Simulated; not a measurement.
# Sn2Ni2Co2, a composed functional: a self-consistent calculation at fixed positions

Program: an electronic-structure code (development build), plane waves with its own PAW datasets. The cell is strained, with displaced atoms. It was generated, and needn't be a real material.

## Input

Lengths are in Å, energies in eV and positions fractional. Keys for the starting density, mixing and convergence are left out.

```yaml
crystal:
  lattice:
    - [2.14133, 3.689976, -0.022631]
    - [-2.165405, 3.703875, 0.003254]
    - [-0.03272, -0.014142, 5.333794]
  atoms:
    - { symbol: Sn, position: [0.369178, 0.329162, 0.256626] }
    - { symbol: Sn, position: [0.617717, 0.706994, 0.747482] }
    - { symbol: Ni, position: [0.310769, 0.353077, 0.738592] }
    - { symbol: Ni, position: [0.621815, 0.701712, 0.280538] }
    - { symbol: Co, position: [0.964151, 0.00167, 0.005428] }
    - { symbol: Co, position: [0.93945, 0.017425, 0.537261] }
kpoints:
  mp_grid: { grid: [5, 5, 4], shift: [0.0, 0.0, 0.5] }
magnetization:
  spin_polarized: false
scf:
  occupations: { method: fermi_dirac }
  lower_state_search: "off"
hamiltonian:
  pseudopotentials: { kind: paw }
  xc: { exchange: { rpbe: 0.53, b88: 0.47 }, correlation: pbe }
basis:
  ecutwfc: 420
```

## Result

- Free energy: -34032.7163 eV per cell, -5672.1194 eV per atom (its zero depends on the PAW datasets)
- Energy extrapolated to zero smearing: -34032.6084 eV per cell
- Valence electrons: 98
- k-points at the start of the run: 50
- Spin: not polarised

Electrons near each atom are the smooth valence density's integral over a sphere (radii in Å: Sn 1.40, Ni 1.38, Co 1.39). The spheres may overlap, only waves up to 11 Å⁻¹ are summed, and the values aren't ionic charges.

| Atom | Electrons |
|---|---|
| Sn 1 | 12.59 |
| Sn 2 | 12.59 |
| Ni 3 | 17.90 |
| Ni 4 | 17.90 |
| Co 5 | 16.50 |
| Co 6 | 16.68 |

Long-wave Fourier components of the smooth valence density, as its integral over the cell times exp(-iG·r), in electrons:

| h k l | d, Å | Re | Im |
|---|---|---|---|
| 0 0 1 | 5.333 | -4.55 | 3.30 |
| 0 1 0 | 3.732 | 7.13 | 1.50 |
| 1 0 0 | 3.711 | -3.49 | 4.21 |
| 1 1 0 | 3.697 | 5.24 | 6.65 |
| 0 1 1 | 3.069 | 10.9 | -0.32 |
| 1 0 -1 | 3.065 | -5.93 | -9.02 |
| 0 1 -1 | 3.046 | -6.95 | -0.32 |
| 1 1 -1 | 3.046 | 11.7 | 0.42 |
| 1 1 1 | 3.031 | -7.03 | 0.96 |
| 1 0 1 | 3.027 | 13.0 | 3.96 |
| 0 0 2 | 2.667 | -16.9 | -2.80 |
| 1 0 -2 | 2.179 | 40.4 | 16.8 |
| 0 1 2 | 2.178 | 28.2 | -8.45 |
| 1 1 -2 | 2.168 | 27.6 | 10.4 |

This state isn't known to be the ground state.
